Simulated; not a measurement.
# Rh6Eu2Sb2, a composed functional: a self-consistent calculation at fixed positions

Program: an electronic-structure code (development build), plane waves with its own PAW datasets. The cell is a known structure type with other elements put in, at an estimated volume. It was generated, and needn't be a real material.

## Input

Lengths are in Å, energies in eV and positions fractional. Keys for the starting density, mixing and convergence are left out.

```yaml
crystal:
  lattice:
    - [5.76202773, 0.0, 0.0]
    - [0.0, 5.76202773, 0.0]
    - [0.0, 0.0, 5.43738215]
  atoms:
    - { symbol: Rh, position: [0.0, 0.5, 0.1451] }
    - { symbol: Rh, position: [0.5, 0.0, 0.8549] }
    - { symbol: Rh, position: [0.25, 0.25, 0.5] }
    - { symbol: Rh, position: [0.25, 0.75, 0.5] }
    - { symbol: Rh, position: [0.75, 0.75, 0.5] }
    - { symbol: Rh, position: [0.75, 0.25, 0.5] }
    - { symbol: Eu, position: [0.0, 0.0, 0.0] }
    - { symbol: Eu, position: [0.5, 0.5, 0.0] }
    - { symbol: Sb, position: [0.0, 0.5, 0.7211] }
    - { symbol: Sb, position: [0.5, 0.0, 0.2789] }
kpoints:
  mp_grid: { grid: [3, 3, 4], shift: [0.5, 0.5, 0.5] }
magnetization:
  spin_polarized: false
scf:
  occupations: { method: fermi_dirac }
  lower_state_search: "off"
hamiltonian:
  pseudopotentials: { kind: paw }
  xc: { exchange: { pbe: 0.2, rpbe: 0.8 }, correlation: pbe }
basis:
  ecutwfc: 420
```

## Result

- Free energy: -68974.3777 eV per cell, -6897.4378 eV per atom (its zero depends on the PAW datasets)
- Energy extrapolated to zero smearing: -68973.5064 eV per cell
- Valence electrons: 166
- k-points at the start of the run: 6
- Spin: not polarised

Electrons near each atom are the smooth valence density's integral over a sphere (radii in Å: Rh 1.40, Eu 1.40, Sb 1.40). The spheres may overlap, only waves up to 11 Å⁻¹ are summed, and the values aren't ionic charges.

| Atom | Electrons |
|---|---|
| Rh 1 | 16.50 |
| Rh 2 | 16.50 |
| Rh 3 | 16.54 |
| Rh 4 | 16.54 |
| Rh 5 | 16.54 |
| Rh 6 | 16.54 |
| Eu 7 | 14.76 |
| Eu 8 | 14.76 |
| Sb 9 | 14.12 |
| Sb 10 | 14.12 |

Long-wave Fourier components of the smooth valence density, as its integral over the cell times exp(-iG·r), in electrons:

| h k l | d, Å | Re | Im |
|---|---|---|---|
| 0 0 1 | 5.437 | -17.4 | 0.00 |
| 1 1 0 | 4.074 | -23.9 | 0.00 |
| 1 -1 0 | 4.074 | -23.9 | 0.00 |
| 0 1 1 | 3.955 | 0.00 | -0.78 |
| 0 1 -1 | 3.955 | 0.00 | 0.78 |
| 1 0 1 | 3.955 | 0.00 | 0.78 |
| 1 0 -1 | 3.955 | 0.00 | -0.78 |
| 1 1 1 | 3.261 | 9.78 | 0.00 |
| 1 1 -1 | 3.261 | 9.78 | 0.00 |
| 1 -1 1 | 3.261 | 9.78 | 0.00 |
| 1 -1 -1 | 3.261 | 9.78 | 0.00 |
| 0 2 0 | 2.881 | 14.9 | 0.00 |
| 2 0 0 | 2.881 | 14.9 | 0.00 |
| 0 0 2 | 2.719 | 36.8 | 0.00 |

This state isn't known to be the ground state.
